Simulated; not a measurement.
# RbAlF4HfRu2Si2, r2SCAN: a self-consistent calculation at fixed positions

Program: an electronic-structure code (development build), plane waves with its own PAW datasets. The cell is a stack of two films. It was generated, and needn't be a real material.

## Input

Lengths are in Å, energies in eV and positions fractional. Keys for the starting density, mixing and convergence are left out.

```yaml
crystal:
  lattice:
    - [3.915626, -0.014323, -0.058901]
    - [-0.014323, 3.874933, -0.034249]
    - [-0.177648, -0.103297, 12.091146]
  atoms:
    - { symbol: Rb, position: [0.988358, 0.588182, 0.3088] }
    - { symbol: Al, position: [0.509703, 0.076269, 0.070585] }
    - { symbol: F, position: [0.011457, 0.096317, 0.076261] }
    - { symbol: F, position: [0.454746, 0.570573, 0.074203] }
    - { symbol: F, position: [0.537134, 0.073831, 0.211929] }
    - { symbol: F, position: [0.477173, 0.057445, 0.42218] }
    - { symbol: Hf, position: [0.463832, 0.187765, 0.800444] }
    - { symbol: Ru, position: [0.987705, 0.159587, 0.581195] }
    - { symbol: Ru, position: [0.475208, 0.703002, 0.596805] }
    - { symbol: Si, position: [0.963882, 0.670528, 0.929729] }
    - { symbol: Si, position: [0.00081, 0.663387, 0.703619] }
kpoints:
  mp_grid: { grid: [5, 5, 2], shift: [0.5, 0.5, 0.0] }
magnetization:
  spin_polarized: false
scf:
  occupations: { method: cold, width: 0.0111 }
  lower_state_search: "off"
hamiltonian:
  pseudopotentials: { kind: paw }
  xc: r2scan
basis:
  ecutwfc: 500
```

## Result

- Free energy: -35853.4428 eV per cell, -3259.4039 eV per atom (its zero depends on the PAW datasets)
- Energy extrapolated to zero smearing: -35853.4427 eV per cell
- Valence electrons: 106
- k-points at the start of the run: 26
- Spin: not polarised

Electrons near each atom are the smooth valence density's integral over a sphere (radii in Å: Rb 1.40, Al 1.40, F 0.96, Hf 1.40, Ru 1.40, Si 1.40). The spheres may overlap, only waves up to 11 Å⁻¹ are summed, and the values aren't ionic charges.

| Atom | Electrons |
|---|---|
| Rb 1 | 7.46 |
| Al 2 | 3.28 |
| F 3 | 6.79 |
| F 4 | 6.79 |
| F 5 | 6.81 |
| F 6 | 6.65 |
| Hf 7 | 23.66 |
| Ru 8 | 15.08 |
| Ru 9 | 15.21 |
| Si 10 | 2.98 |
| Si 11 | 3.91 |

Long-wave Fourier components of the smooth valence density, as its integral over the cell times exp(-iG·r), in electrons:

| h k l | d, Å | Re | Im |
|---|---|---|---|
| 0 0 1 | 12.086 | -8.89 | 20.2 |
| 0 0 2 | 6.043 | -5.73 | -15.5 |
| 0 0 3 | 4.029 | -9.27 | 0.40 |
| 1 0 0 | 3.914 | -23.0 | -6.19 |
| 0 1 0 | 3.874 | 15.6 | -17.2 |
| 1 0 -1 | 3.757 | -9.24 | 11.6 |
| 0 1 -1 | 3.708 | -14.5 | -9.13 |
| 1 0 1 | 3.692 | 0.83 | -13.8 |
| 0 1 1 | 3.671 | 9.18 | -3.04 |
| 1 0 -2 | 3.331 | 13.2 | 8.79 |
| 0 1 -2 | 3.288 | -11.9 | 9.52 |
| 1 0 2 | 3.241 | 14.7 | -8.09 |
| 0 1 2 | 3.236 | 7.15 | 12.5 |
| 0 0 4 | 3.021 | -8.88 | -34.4 |

This state isn't known to be the ground state.
